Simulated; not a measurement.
# KFe2Se2, a composed functional: a self-consistent calculation at fixed positions

Program: an electronic-structure code (development build), plane waves with its own PAW datasets. The cell is a known structure type with other elements put in, then strained and with its atoms displaced. It was generated, and needn't be a real material.

## Input

Lengths are in Å, energies in eV and positions fractional. Keys for the starting density, mixing and convergence are left out.

```yaml
crystal:
  lattice:
    - [-0.129568, 4.092632, 0.094176]
    - [3.81029, -0.129568, -0.009859]
    - [1.857275, 1.819964, -6.903049]
  atoms:
    - { symbol: K, position: [0.98346, 0.019878, 0.997222] }
    - { symbol: Fe, position: [0.819622, 0.189016, 0.484198] }
    - { symbol: Fe, position: [0.275408, 0.702973, 0.494849] }
    - { symbol: Se, position: [0.345683, 0.377477, 0.23997] }
    - { symbol: Se, position: [0.635475, 0.65806, 0.70229] }
kpoints:
  mp_grid: { grid: [5, 5, 3], shift: [0.0, 0.0, 0.0] }
magnetization:
  spin_polarized: false
scf:
  occupations: { method: fermi_dirac, width: 0.0162 }
  lower_state_search: "off"
hamiltonian:
  pseudopotentials: { kind: paw }
  xc: { exchange: slater, correlation: lda }
basis:
  ecutwfc: 420
```

## Result

- Free energy: -21102.9182 eV per cell, -4220.5836 eV per atom (its zero depends on the PAW datasets)
- Energy extrapolated to zero smearing: -21102.9145 eV per cell
- Valence electrons: 73
- k-points at the start of the run: 38
- Spin: not polarised

Electrons near each atom are the smooth valence density's integral over a sphere (radii in Å: K 1.40, Fe 1.40, Se 1.40). The spheres may overlap, only waves up to 11 Å⁻¹ are summed, and the values aren't ionic charges.

| Atom | Electrons |
|---|---|
| K 1 | 7.85 |
| Fe 2 | 15.66 |
| Fe 3 | 15.55 |
| Se 4 | 15.02 |
| Se 5 | 15.18 |

Long-wave Fourier components of the smooth valence density, as its integral over the cell times exp(-iG·r), in electrons:

| h k l | d, Å | Re | Im |
|---|---|---|---|
| 0 0 1 | 6.940 | -25.4 | -2.47 |
| 1 0 0 | 3.966 | -5.83 | -1.34 |
| 1 0 1 | 3.869 | -13.9 | -2.84 |
| 0 1 1 | 3.671 | -12.7 | -2.58 |
| 0 1 0 | 3.666 | -8.46 | 1.33 |
| 0 0 2 | 3.470 | 8.43 | -4.82 |
| 1 0 -1 | 3.134 | 20.4 | -0.46 |
| 1 0 2 | 2.994 | 22.0 | 7.35 |
| 0 1 2 | 2.942 | 23.7 | 4.94 |
| 0 1 -1 | 2.934 | 21.8 | -5.98 |
| 1 -1 0 | 2.879 | 8.00 | 17.8 |
| 1 1 1 | 2.697 | 3.25 | 0.31 |
| 1 -1 -1 | 2.692 | 17.4 | -12.6 |
| 1 -1 1 | 2.627 | 20.1 | -10.9 |

This state isn't known to be the ground state.
